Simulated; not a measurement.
# F6B2La2, a composed functional: a self-consistent calculation at fixed positions

Program: an electronic-structure code (development build), plane waves with its own PAW datasets. The cell is a known structure type with other elements put in, at an estimated volume. It was generated, and needn't be a real material.

## Input

Lengths are in Å, energies in eV and positions fractional. Keys for the starting density, mixing and convergence are left out.

```yaml
crystal:
  lattice:
    - [6.625488, 0.0, 0.0]
    - [0.0, 5.306235, 0.0]
    - [-1.34211, 0.0, 4.157734]
  atoms:
    - { symbol: F, position: [0.38, 0.25, 0.319] }
    - { symbol: F, position: [0.62, 0.75, 0.681] }
    - { symbol: B, position: [0.257, 0.25, 0.002] }
    - { symbol: B, position: [0.743, 0.75, 0.998] }
    - { symbol: La, position: [0.776, 0.25, 0.62] }
    - { symbol: La, position: [0.224, 0.75, 0.38] }
    - { symbol: F, position: [0.174, 0.02, 0.839] }
    - { symbol: F, position: [0.826, 0.52, 0.161] }
    - { symbol: F, position: [0.826, 0.98, 0.161] }
    - { symbol: F, position: [0.174, 0.48, 0.839] }
kpoints:
  mp_grid: { grid: [3, 4, 4], shift: [0.0, 0.0, 0.0] }
magnetization:
  spin_polarized: false
scf:
  occupations: { method: fermi_dirac }
  lower_state_search: "off"
hamiltonian:
  pseudopotentials: { kind: paw }
  xc: { exchange: slater, correlation: pbe }
basis:
  ecutwfc: 420
```

## Result

- Free energy: -17020.7420 eV per cell, -1702.0742 eV per atom (its zero depends on the PAW datasets)
- Energy extrapolated to zero smearing: -17020.6446 eV per cell
- Valence electrons: 70
- k-points at the start of the run: 21
- Spin: not polarised

Electrons near each atom are the smooth valence density's integral over a sphere (radii in Å: F 0.96, B 1.15, La 1.40). The spheres may overlap, only waves up to 11 Å⁻¹ are summed, and the values aren't ionic charges.

| Atom | Electrons |
|---|---|
| F 1 | 6.80 |
| F 2 | 6.80 |
| B 3 | 4.92 |
| B 4 | 4.92 |
| La 5 | 8.19 |
| La 6 | 8.19 |
| F 7 | 6.77 |
| F 8 | 6.77 |
| F 9 | 6.77 |
| F 10 | 6.77 |

Long-wave Fourier components of the smooth valence density, as its integral over the cell times exp(-iG·r), in electrons:

| h k l | d, Å | Re | Im |
|---|---|---|---|
| 1 0 0 | 6.305 | 4.97 | 0.00 |
| 0 0 1 | 4.158 | 2.60 | 0.00 |
| 1 0 -1 | 4.097 | 5.42 | 0.00 |
| 1 1 0 | 4.060 | -2.63 | 0.00 |
| 1 -1 0 | 4.060 | 2.63 | 0.00 |
| 0 1 1 | 3.273 | -1.51 | 0.00 |
| 0 1 -1 | 3.273 | 1.51 | 0.00 |
| 1 1 -1 | 3.243 | -16.4 | 0.00 |
| 1 -1 -1 | 3.243 | 16.4 | 0.00 |
| 2 0 0 | 3.153 | -22.2 | 0.00 |
| 1 0 1 | 3.065 | 11.2 | 0.00 |
| 2 0 -1 | 2.994 | -25.6 | 0.00 |
| 2 1 0 | 2.710 | 10.2 | 0.00 |
| 2 -1 0 | 2.710 | -10.2 | 0.00 |

This state isn't known to be the ground state.
